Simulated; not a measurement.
# YSnPd2, a composed functional: a self-consistent calculation at fixed positions

Program: an electronic-structure code (development build), plane waves with its own PAW datasets. The cell is a known structure type with other elements put in, then strained and with its atoms displaced. It was generated, and needn't be a real material.

## Input

Lengths are in Å, energies in eV and positions fractional. Keys for the starting density, mixing and convergence are left out.

```yaml
crystal:
  lattice:
    - [-0.044801, 3.380831, 3.481893]
    - [3.398481, -0.025243, 3.462334]
    - [3.373512, 3.336303, -0.000274]
  atoms:
    - { symbol: "Y", position: [0.970373, 0.980636, 0.998569], spin: 0.0 }
    - { symbol: Sn, position: [0.499008, 0.500532, 0.498237], spin: 0.0 }
    - { symbol: Pd, position: [0.284214, 0.268531, 0.231575], spin: 1.0 }
    - { symbol: Pd, position: [0.755546, 0.743634, 0.721458], spin: 1.0 }
kpoints:
  mp_grid: { grid: [3, 3, 3], shift: [0, 0, 0] }
magnetization:
  spin_polarized: true
scf:
  occupations: { method: fermi_dirac }
hamiltonian:
  pseudopotentials: { kind: paw }
  xc:
    exchange: pbe
    correlation: pbe
    exx: { coeff: 0.312, omega: 0.31 }
basis:
  ecutwfc: 420
```

## Result

The hybrid ran on the mesh above. Its free energy and density were then corrected to a 5×5×5 mesh, by adding the change that a PBE run showed between the two meshes.

- Free energy: -23836.9230 eV per cell, -5959.2308 eV per atom (its zero depends on the PAW datasets)
- Valence electrons: 61
- k-points at the start of the run: 14
- Spin: collinear, with every site's spin moment under 0.01 μB

Electrons near each atom are the smooth valence density's integral over a sphere (radii in Å: Y 1.40, Sn 1.40, Pd 1.40). The spheres may overlap, only waves up to 11 Å⁻¹ are summed, and the values aren't ionic charges.

| Atom | Electrons |
|---|---|
| Y 1 | 8.87 |
| Sn 2 | 12.26 |
| Pd 3 | 17.37 |
| Pd 4 | 17.36 |

Long-wave Fourier components of the smooth valence density, as the integral over the cell of the density times exp(-iG·r), in electrons:

| h k l | d, Å | Re | Im |
|---|---|---|---|
| 1 0 0 | 3.987 | -5.81 | 1.54 |
| 0 1 0 | 3.958 | -5.41 | 0.96 |
| 0 0 1 | 3.917 | -4.04 | -0.19 |
| 1 1 1 | 3.917 | 2.04 | 1.90 |
| 1 1 0 | 3.472 | -10.3 | 6.08 |
| 0 1 1 | 3.408 | -10.5 | -1.95 |
| 1 0 1 | 3.371 | -10.6 | 0.73 |
| 1 0 -1 | 2.439 | 29.0 | -4.53 |
| 1 2 1 | 2.425 | 28.5 | 0.73 |
| 2 1 1 | 2.425 | 28.1 | -0.57 |
| 1 -1 0 | 2.421 | 29.4 | -1.35 |
| 0 1 -1 | 2.412 | 29.0 | -3.18 |
| 1 1 2 | 2.372 | 28.0 | 3.76 |
| 2 1 0 | 2.095 | 1.10 | 0.26 |

This state isn't known to be the ground state.
